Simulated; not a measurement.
# Co4B4, a composed functional: a self-consistent calculation at fixed positions

Program: an electronic-structure code (development build), plane waves with its own PAW datasets. The cell matches entry 9008945 of the Crystallography Open Database, at 1.020 times its volume per atom.

## Input

Lengths are in Å, energies in eV and positions fractional. Keys for the starting density, mixing and convergence are left out.

```yaml
crystal:
  lattice:
    - [3.97463194, 0.0, 0.0]
    - [0.0, 5.2783676, 0.0]
    - [0.0, 0.0, 3.05748663]
  atoms:
    - { symbol: Co, position: [0.125, 0.18, 0.25] }
    - { symbol: Co, position: [0.875, 0.82, 0.75] }
    - { symbol: Co, position: [0.625, 0.32, 0.75] }
    - { symbol: Co, position: [0.375, 0.68, 0.25] }
    - { symbol: B, position: [0.64, 0.037, 0.25] }
    - { symbol: B, position: [0.36, 0.963, 0.75] }
    - { symbol: B, position: [0.14, 0.463, 0.75] }
    - { symbol: B, position: [0.86, 0.537, 0.25] }
kpoints:
  mp_grid: { grid: [5, 4, 6], shift: [0.0, 0.5, 0.0] }
magnetization:
  spin_polarized: false
scf:
  occupations: { method: fermi_dirac, width: 0.0117 }
  lower_state_search: "off"
hamiltonian:
  pseudopotentials: { kind: paw }
  xc: { exchange: r2scan, correlation: pbe }
basis:
  ecutwfc: 500
```

## Result

- Free energy: -21151.9862 eV per cell, -2643.9983 eV per atom (its zero depends on the PAW datasets)
- Energy extrapolated to zero smearing: -21151.9857 eV per cell
- Valence electrons: 80
- k-points at the start of the run: 24
- Spin: not polarised

Electrons near each atom are the smooth valence density's integral over a sphere (radii in Å: Co 1.39, B 1.15). The spheres may overlap, only waves up to 11 Å⁻¹ are summed, and the values aren't ionic charges.

| Atom | Electrons |
|---|---|
| Co 1 | 17.54 |
| Co 2 | 17.54 |
| Co 3 | 17.54 |
| Co 4 | 17.54 |
| B 5 | 3.20 |
| B 6 | 3.20 |
| B 7 | 3.20 |
| B 8 | 3.20 |

Long-wave Fourier components of the smooth valence density, as its integral over the cell times exp(-iG·r), in electrons:

| h k l | d, Å | Re | Im |
|---|---|---|---|
| 1 1 0 | 3.175 | 12.0 | 0.00 |
| 1 -1 0 | 3.175 | 12.0 | 0.00 |
| 0 2 0 | 2.639 | -26.1 | 0.00 |
| 1 0 1 | 2.423 | -28.6 | 0.00 |
| 1 0 -1 | 2.423 | 28.6 | 0.00 |
| 1 1 1 | 2.202 | -26.1 | 0.00 |
| 1 1 -1 | 2.202 | 26.1 | 0.00 |
| 1 -1 1 | 2.202 | 26.1 | 0.00 |
| 1 -1 -1 | 2.202 | -26.1 | 0.00 |
| 1 2 0 | 2.199 | -21.6 | 0.00 |
| 1 -2 0 | 2.199 | 21.6 | 0.00 |
| 0 2 1 | 1.998 | -30.3 | 0.00 |
| 0 2 -1 | 1.998 | 30.3 | 0.00 |
| 2 0 0 | 1.987 | -0.44 | 0.00 |

This state isn't known to be the ground state.
